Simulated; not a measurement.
# C6Mo4Ho4, PBE: a self-consistent calculation at fixed positions

Program: an electronic-structure code (development build), plane waves with its own PAW datasets. The cell is a slab in vacuum. It was generated, and needn't be a real material.

## Input

Lengths are in Å, energies in eV and positions fractional. Keys for the starting density, mixing and convergence are left out.

```yaml
crystal:
  lattice:
    - [3.421851, 0.0, 0.0]
    - [1.698215, 9.615217, 0.0]
    - [0.0, 0.0, 13.98508]
  atoms:
    - { symbol: C, position: [0.101235, 0.844797, 0.161939] }
    - { symbol: C, position: [0.85695, 0.344257, 0.402284] }
    - { symbol: C, position: [0.654338, 0.642259, 0.070283] }
    - { symbol: C, position: [0.470575, 0.120399, 0.291797] }
    - { symbol: C, position: [0.908417, 0.242692, 0.126805] }
    - { symbol: C, position: [0.651523, 0.758796, 0.348046] }
    - { symbol: Mo, position: [0.621853, 0.719987, 0.200333] }
    - { symbol: Mo, position: [0.417122, 0.205859, 0.430434] }
    - { symbol: Mo, position: [0.169884, 0.761623, 0.033866] }
    - { symbol: Mo, position: [0.853732, 0.255768, 0.252189] }
    - { symbol: Ho, position: [0.48095, 0.05564, 0.128831] }
    - { symbol: Ho, position: [0.257159, 0.536251, 0.355057] }
    - { symbol: Ho, position: [0.306271, 0.42938, 0.107422] }
    - { symbol: Ho, position: [0.0413, 0.919238, 0.334869] }
kpoints:
  mp_grid: { grid: [5, 2, 1], shift: [0.0, 0.0, 0.0] }
magnetization:
  spin_polarized: false
scf:
  occupations: { method: fermi_dirac }
  lower_state_search: "off"
hamiltonian:
  pseudopotentials: { kind: paw }
  xc: pbe
basis:
  ecutwfc: 420
```

## Result

- Free energy: -66591.2993 eV per cell, -4756.5214 eV per atom (its zero depends on the PAW datasets)
- Energy extrapolated to zero smearing: -66589.9217 eV per cell
- Valence electrons: 164
- k-points at the start of the run: 6
- Spin: not polarised

Electrons near each atom are the smooth valence density's integral over a sphere (radii in Å: C 1.06, Mo 1.40, Ho 1.40). The spheres may overlap, only waves up to 11 Å⁻¹ are summed, and the values aren't ionic charges.

| Atom | Electrons |
|---|---|
| C 1 | 3.92 |
| C 2 | 3.63 |
| C 3 | 3.95 |
| C 4 | 3.81 |
| C 5 | 4.07 |
| C 6 | 3.67 |
| Mo 7 | 13.06 |
| Mo 8 | 12.59 |
| Mo 9 | 12.96 |
| Mo 10 | 13.23 |
| Ho 11 | 19.08 |
| Ho 12 | 18.92 |
| Ho 13 | 18.99 |
| Ho 14 | 19.13 |

Long-wave Fourier components of the smooth valence density, as the integral over the cell of the density times exp(-iG·r), in electrons:

| h k l | d, Å | Re | Im |
|---|---|---|---|
| 0 0 1 | 13.985 | 13.9 | -114 |
| 0 1 0 | 9.615 | 1.17 | -0.58 |
| 0 1 1 | 7.923 | -2.84 | 8.16 |
| 0 1 -1 | 7.923 | 0.67 | 14.9 |
| 0 0 2 | 6.992 | -16.7 | -6.08 |
| 0 1 2 | 5.655 | -11.2 | -1.92 |
| 0 1 -2 | 5.655 | -4.61 | 1.03 |
| 0 2 0 | 4.808 | -1.91 | 1.74 |
| 0 0 3 | 4.662 | 11.4 | -40.9 |
| 0 2 1 | 4.546 | -0.41 | -1.19 |
| 0 2 -1 | 4.546 | -3.96 | 4.64 |
| 0 1 3 | 4.195 | -12.2 | 31.5 |
| 0 1 -3 | 4.195 | 2.08 | 12.6 |
| 0 2 2 | 3.962 | -4.90 | 1.53 |

This state isn't known to be the ground state. Spin polarisation was switched off, and a magnetic state may lie much lower.
